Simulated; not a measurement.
# SrMg2F8, a composed functional: a self-consistent calculation at fixed positions

Program: an electronic-structure code (development build), plane waves with its own PAW datasets. The cell is a crystal's, with a point defect. It was generated, and needn't be a real material.

## Input

Lengths are in Å, energies in eV and positions fractional. Keys for the starting density, mixing and convergence are left out.

```yaml
crystal:
  lattice:
    - [3.873124, 0.016345, 0.00214]
    - [1.906488, -6.989614, 0.069913]
    - [-0.003064, 0.053581, -5.483745]
  atoms:
    - { symbol: Sr, position: [0.652306, 0.682208, 0.450922] }
    - { symbol: Mg, position: [0.906323, 0.166408, 0.405291] }
    - { symbol: Mg, position: [0.088369, 0.830849, 0.908034] }
    - { symbol: F, position: [0.842208, 0.318583, 0.682742] }
    - { symbol: F, position: [0.152155, 0.681391, 0.190442] }
    - { symbol: F, position: [0.028871, 0.933636, 0.571714] }
    - { symbol: F, position: [0.958851, 0.067221, 0.072095] }
    - { symbol: F, position: [0.792856, 0.397479, 0.210176] }
    - { symbol: F, position: [0.207582, 0.59867, 0.707589] }
    - { symbol: F, position: [0.421376, 0.1661, 0.382165] }
    - { symbol: F, position: [0.597185, 0.832432, 0.876179] }
kpoints:
  mp_grid: { grid: [5, 3, 4], shift: [0.5, 0.5, 0.5] }
magnetization:
  spin_polarized: false
scf:
  occupations: { method: fermi_dirac, width: 0.0335 }
  lower_state_search: "off"
hamiltonian:
  pseudopotentials: { kind: paw }
  xc: { exchange: r2scan, correlation: pbesol }
basis:
  ecutwfc: 500
```

## Result

- Free energy: -13917.8851 eV per cell, -1265.2623 eV per atom (its zero depends on the PAW datasets)
- Energy extrapolated to zero smearing: -13917.8450 eV per cell
- Valence electrons: 86
- k-points at the start of the run: 30
- Spin: not polarised

Electrons near each atom are the smooth valence density's integral over a sphere (radii in Å: Sr 1.40, Mg 1.40, F 0.96). The spheres may overlap, only waves up to 11 Å⁻¹ are summed, and the values aren't ionic charges.

| Atom | Electrons |
|---|---|
| Sr 1 | 8.06 |
| Mg 2 | 10.55 |
| Mg 3 | 10.43 |
| F 4 | 6.57 |
| F 5 | 6.76 |
| F 6 | 6.79 |
| F 7 | 6.69 |
| F 8 | 6.60 |
| F 9 | 6.70 |
| F 10 | 6.68 |
| F 11 | 6.78 |

Long-wave Fourier components of the smooth valence density, as its integral over the cell times exp(-iG·r), in electrons:

| h k l | d, Å | Re | Im |
|---|---|---|---|
| 0 1 0 | 6.997 | 8.01 | 7.42 |
| 0 0 1 | 5.483 | -7.47 | -2.28 |
| 0 1 -1 | 4.357 | 14.9 | 11.1 |
| 0 1 1 | 4.275 | -9.87 | 12.6 |
| 1 0 0 | 3.741 | 21.1 | 6.00 |
| 1 1 0 | 3.724 | 22.4 | -3.32 |
| 0 2 0 | 3.498 | -13.5 | -4.31 |
| 1 0 1 | 3.096 | 7.33 | -3.99 |
| 1 1 -1 | 3.090 | 5.45 | 4.62 |
| 1 0 -1 | 3.084 | -1.50 | -5.27 |
| 1 1 1 | 3.072 | -1.59 | 4.76 |
| 1 -1 0 | 2.992 | -6.43 | 1.13 |
| 0 2 -1 | 2.976 | 18.2 | 11.3 |
| 1 2 0 | 2.967 | -6.29 | -0.55 |

This state isn't known to be the ground state.
